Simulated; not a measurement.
# NiF6Pt, LDA: a self-consistent calculation at fixed positions

Program: an electronic-structure code (development build), plane waves with its own PAW datasets. The cell is a slab in vacuum. It was generated, and needn't be a real material.

## Input

Lengths are in Å, energies in eV and positions fractional. Keys for the starting density, mixing and convergence are left out.

```yaml
crystal:
  lattice:
    - [5.108749, 0.0, 0.0]
    - [-2.457701, -4.850355, 0.0]
    - [0.0, 0.0, 20.56287542]
  atoms:
    - { symbol: Ni, position: [0.207021, 0.712355, 0.56056557] }
    - { symbol: F, position: [0.091823, 0.869674, 0.48607089] }
    - { symbol: F, position: [0.637458, 0.938137, 0.53842489] }
    - { symbol: F, position: [0.593699, 0.768996, 0.41336631] }
    - { symbol: F, position: [0.683395, 0.293661, 0.43827935] }
    - { symbol: F, position: [0.773386, 0.489537, 0.58663369] }
    - { symbol: F, position: [0.166339, 0.391268, 0.51144839] }
    - { symbol: Pt, position: [0.881759, 0.082275, 0.46102385] }
kpoints:
  mp_grid: { grid: [4, 4, 1], shift: [0.0, 0.5, 0.0] }
magnetization:
  spin_polarized: true
  magnetic_field: -124.04
scf:
  occupations: { method: fermi_dirac }
hamiltonian:
  pseudopotentials: { kind: paw }
  xc: lda
efield:
  axis: 3
  dipole_correction: true
  amplitude: 0.075
basis:
  ecutwfc: 420
```

## Result

- Free energy: -22770.5528 eV per cell, -2846.3191 eV per atom (its zero depends on the PAW datasets)
- Energy extrapolated to zero smearing: -22770.4383 eV per cell
- Valence electrons: 78
- k-points at the start of the run: 8
- Spin: collinear
- Total spin moment of the cell: about -1.8 μB

Electrons near each atom are the smooth valence density's integral over a sphere (radii in Å: Ni 1.38, F 0.96, Pt 1.40). The spheres may overlap, only waves up to 11 Å⁻¹ are summed, and the values aren't ionic charges. The spin moments are the program's own, from other spheres that don't overlap.

| Atom | Electrons | Spin moment, μB |
|---|---|---|
| Ni 1 | 17.21 | -1.49 |
| F 2 | 6.67 | -0.08 |
| F 3 | 6.64 | 0.02 |
| F 4 | 6.61 | -0.01 |
| F 5 | 6.62 | -0.02 |
| F 6 | 6.54 | -0.21 |
| F 7 | 6.68 | -0.09 |
| Pt 8 | 17.29 | 0.08 |

Long-wave Fourier components of the smooth valence density, as its integral over the cell times exp(-iG·r), in electrons:

| h k l | d, Å | Re | Im |
|---|---|---|---|
| 0 0 1 | 20.563 | -72.8 | 1.20 |
| 0 0 2 | 10.281 | 58.5 | -2.11 |
| 0 0 3 | 6.854 | -38.6 | 2.50 |
| 0 0 4 | 5.141 | 17.6 | -2.27 |
| 0 1 0 | 4.850 | 6.42 | 11.0 |
| 0 1 1 | 4.721 | -12.9 | -16.4 |
| 0 1 -1 | 4.721 | -1.14 | -2.89 |
| 1 0 0 | 4.557 | 11.7 | 6.24 |
| 1 -1 0 | 4.483 | -14.4 | 13.7 |
| 1 0 1 | 4.449 | -4.57 | -2.82 |
| 1 0 -1 | 4.449 | -19.2 | -7.03 |
| 0 1 2 | 4.387 | 19.8 | 17.8 |
| 0 1 -2 | 4.387 | -2.80 | -5.97 |
| 1 -1 1 | 4.380 | 18.6 | -20.9 |

This state isn't known to be the ground state.
